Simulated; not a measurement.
# Sn8P2Sc2, r2SCAN +U: a self-consistent calculation at fixed positions

Program: an electronic-structure code (development build), plane waves with its own PAW datasets. The cell is a known structure type with other elements put in, at an estimated volume. It was generated, and needn't be a real material.

## Input

Lengths are in Å, energies in eV and positions fractional. Keys for the starting density, mixing and convergence are left out.

```yaml
crystal:
  lattice:
    - [-4.160118, 4.160118, 3.665559]
    - [4.160118, -4.160118, 3.665559]
    - [4.160118, 4.160118, -3.665559]
  atoms:
    - { symbol: Sn, position: [0.539, 0.345, 0.194] }
    - { symbol: Sn, position: [0.095, 0.401, 0.306] }
    - { symbol: Sn, position: [0.151, 0.345, 0.806] }
    - { symbol: Sn, position: [0.095, 0.789, 0.694] }
    - { symbol: Sn, position: [0.211, 0.905, 0.306] }
    - { symbol: Sn, position: [0.655, 0.461, 0.806] }
    - { symbol: Sn, position: [0.599, 0.905, 0.694] }
    - { symbol: Sn, position: [0.655, 0.849, 0.194] }
    - { symbol: P, position: [0.5, 0.5, 0.0] }
    - { symbol: P, position: [0.25, 0.75, 0.5] }
    - { symbol: Sc, position: [0.0, 0.0, 0.0] }
    - { symbol: Sc, position: [0.75, 0.25, 0.5] }
kpoints:
  mp_grid: { grid: [3, 3, 3], shift: [0.0, 0.0, 0.0] }
magnetization:
  spin_polarized: false
scf:
  occupations: { method: fermi_dirac }
  lower_state_search: "off"
hamiltonian:
  pseudopotentials: { kind: paw }
  xc: r2scan
  hubbard:
    projectors: all-electron-ortho-atomic
    sites: [{ species: Sc, l: d, u_eff: 3.69 }]
basis:
  ecutwfc: 500
```

## Result

- Free energy: -54076.8525 eV per cell, -4506.4044 eV per atom (its zero depends on the PAW datasets)
- Energy extrapolated to zero smearing: -54076.7799 eV per cell
- Valence electrons: 144
- k-points at the start of the run: 6
- Spin: not polarised

Electrons near each atom are the smooth valence density's integral over a sphere (radii in Å: Sn 1.40, P 1.39, Sc 1.40). The spheres may overlap, only waves up to 11 Å⁻¹ are summed, and the values aren't ionic charges.

| Atom | Electrons |
|---|---|
| Sn 1 | 12.88 |
| Sn 2 | 12.88 |
| Sn 3 | 12.88 |
| Sn 4 | 12.88 |
| Sn 5 | 12.88 |
| Sn 6 | 12.88 |
| Sn 7 | 12.88 |
| Sn 8 | 12.88 |
| P 9 | 7.41 |
| P 10 | 7.41 |
| Sc 11 | 9.84 |
| Sc 12 | 9.84 |

Eigenvalues of the Hubbard occupation matrices (for one spin):

- Sc 11 3d: 0.13 0.19 0.19 0.22 0.28
- Sc 12 3d: 0.13 0.19 0.19 0.22 0.28

Long-wave Fourier components of the smooth valence density, as its integral over the cell times exp(-iG·r), in electrons:

| h k l | d, Å | Re | Im |
|---|---|---|---|
| 0 1 0 | 5.500 | 0.39 | -0.39 |
| 0 1 -1 | 5.500 | 0.39 | 0.39 |
| 1 0 0 | 5.500 | 0.39 | 0.39 |
| 1 0 -1 | 5.500 | 0.39 | -0.39 |
| 1 -1 1 | 4.160 | 31.6 | 0.00 |
| 1 -1 -1 | 4.160 | 31.6 | 0.00 |
| 0 1 1 | 3.318 | -7.54 | -7.54 |
| 0 1 -2 | 3.318 | -7.54 | 7.54 |
| 1 0 1 | 3.318 | -7.54 | 7.54 |
| 1 0 -2 | 3.318 | -7.54 | -7.54 |
| 1 -2 0 | 3.318 | -7.54 | 7.54 |
| 1 -2 1 | 3.318 | -7.54 | -7.54 |
| 2 -1 0 | 3.318 | -7.54 | 7.54 |
| 2 -1 -1 | 3.318 | -7.54 | -7.54 |

This state isn't known to be the ground state.
